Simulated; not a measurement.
# Fe6Ge6Mg, a composed functional: a self-consistent calculation at fixed positions

Program: an electronic-structure code (development build), plane waves with its own PAW datasets. The cell is strained, with displaced atoms. It was generated, and needn't be a real material.

## Input

Lengths are in Å, energies in eV and positions fractional. Keys for the starting density, mixing and convergence are left out.

```yaml
crystal:
  lattice:
    - [2.506105, 4.39958, -0.011581]
    - [-2.473232, 4.380601, -0.045842]
    - [0.054397, -0.052638, 7.929926]
  atoms:
    - { symbol: Fe, position: [0.533637, 0.480839, 0.24818] }
    - { symbol: Fe, position: [0.507291, 0.998819, 0.250185] }
    - { symbol: Fe, position: [0.016828, 0.493418, 0.246973] }
    - { symbol: Fe, position: [0.982035, 0.527712, 0.743198] }
    - { symbol: Fe, position: [0.46587, 0.014522, 0.756416] }
    - { symbol: Fe, position: [0.507381, 0.498244, 0.749349] }
    - { symbol: Ge, position: [0.335849, 0.320587, 0.989937] }
    - { symbol: Ge, position: [0.660593, 0.662274, 0.990133] }
    - { symbol: Mg, position: [0.003326, 0.984137, 0.980819] }
    - { symbol: Ge, position: [0.983468, 0.00065, 0.328577] }
    - { symbol: Ge, position: [0.988258, 0.980523, 0.668599] }
    - { symbol: Ge, position: [0.342119, 0.328854, 0.500132] }
    - { symbol: Ge, position: [0.650291, 0.670249, 0.500196] }
kpoints:
  mp_grid: { grid: [4, 4, 3], shift: [0.0, 0.0, 0.0] }
magnetization:
  spin_polarized: false
scf:
  occupations: { method: cold, width: 0.0551 }
  lower_state_search: "off"
hamiltonian:
  pseudopotentials: { kind: paw }
  xc: { exchange: { rpw86: 0.77, slater: 0.23 }, correlation: lyp }
basis:
  ecutwfc: 420
```

## Result

- Free energy: -54558.8045 eV per cell, -4196.8311 eV per atom (its zero depends on the PAW datasets)
- Energy extrapolated to zero smearing: -54558.8063 eV per cell
- Valence electrons: 190
- k-points at the start of the run: 26
- Spin: not polarised

Electrons near each atom are the smooth valence density's integral over a sphere (radii in Å: Fe 1.40, Ge 1.40, Mg 1.40). The spheres may overlap, only waves up to 11 Å⁻¹ are summed, and the values aren't ionic charges.

| Atom | Electrons |
|---|---|
| Fe 1 | 16.17 |
| Fe 2 | 16.17 |
| Fe 3 | 16.13 |
| Fe 4 | 16.24 |
| Fe 5 | 16.30 |
| Fe 6 | 16.28 |
| Ge 7 | 13.41 |
| Ge 8 | 13.39 |
| Mg 9 | 9.03 |
| Ge 10 | 13.18 |
| Ge 11 | 13.23 |
| Ge 12 | 13.31 |
| Ge 13 | 13.35 |

Long-wave Fourier components of the smooth valence density, as the integral over the cell of the density times exp(-iG·r), in electrons:

| h k l | d, Å | Re | Im |
|---|---|---|---|
| 0 0 1 | 7.929 | -3.09 | 2.67 |
| 1 1 0 | 4.390 | -18.0 | 1.87 |
| 1 0 0 | 4.345 | -20.5 | 2.73 |
| 0 1 0 | 4.317 | -17.6 | 0.43 |
| 0 0 2 | 3.964 | -38.7 | 3.51 |
| 1 1 -1 | 3.862 | -4.28 | -1.65 |
| 0 1 -1 | 3.821 | 2.14 | -0.70 |
| 1 0 1 | 3.819 | 0.28 | -0.95 |
| 1 1 1 | 3.819 | -3.31 | -1.32 |
| 1 0 -1 | 3.802 | -5.66 | -1.25 |
| 0 1 1 | 3.762 | -6.17 | -0.40 |
| 1 1 -2 | 2.962 | 0.16 | -1.42 |
| 0 1 -2 | 2.947 | -0.32 | -2.63 |
| 1 0 2 | 2.937 | -1.68 | -4.31 |

This state isn't known to be the ground state. Spin polarisation was switched off, and a magnetic state may lie much lower.
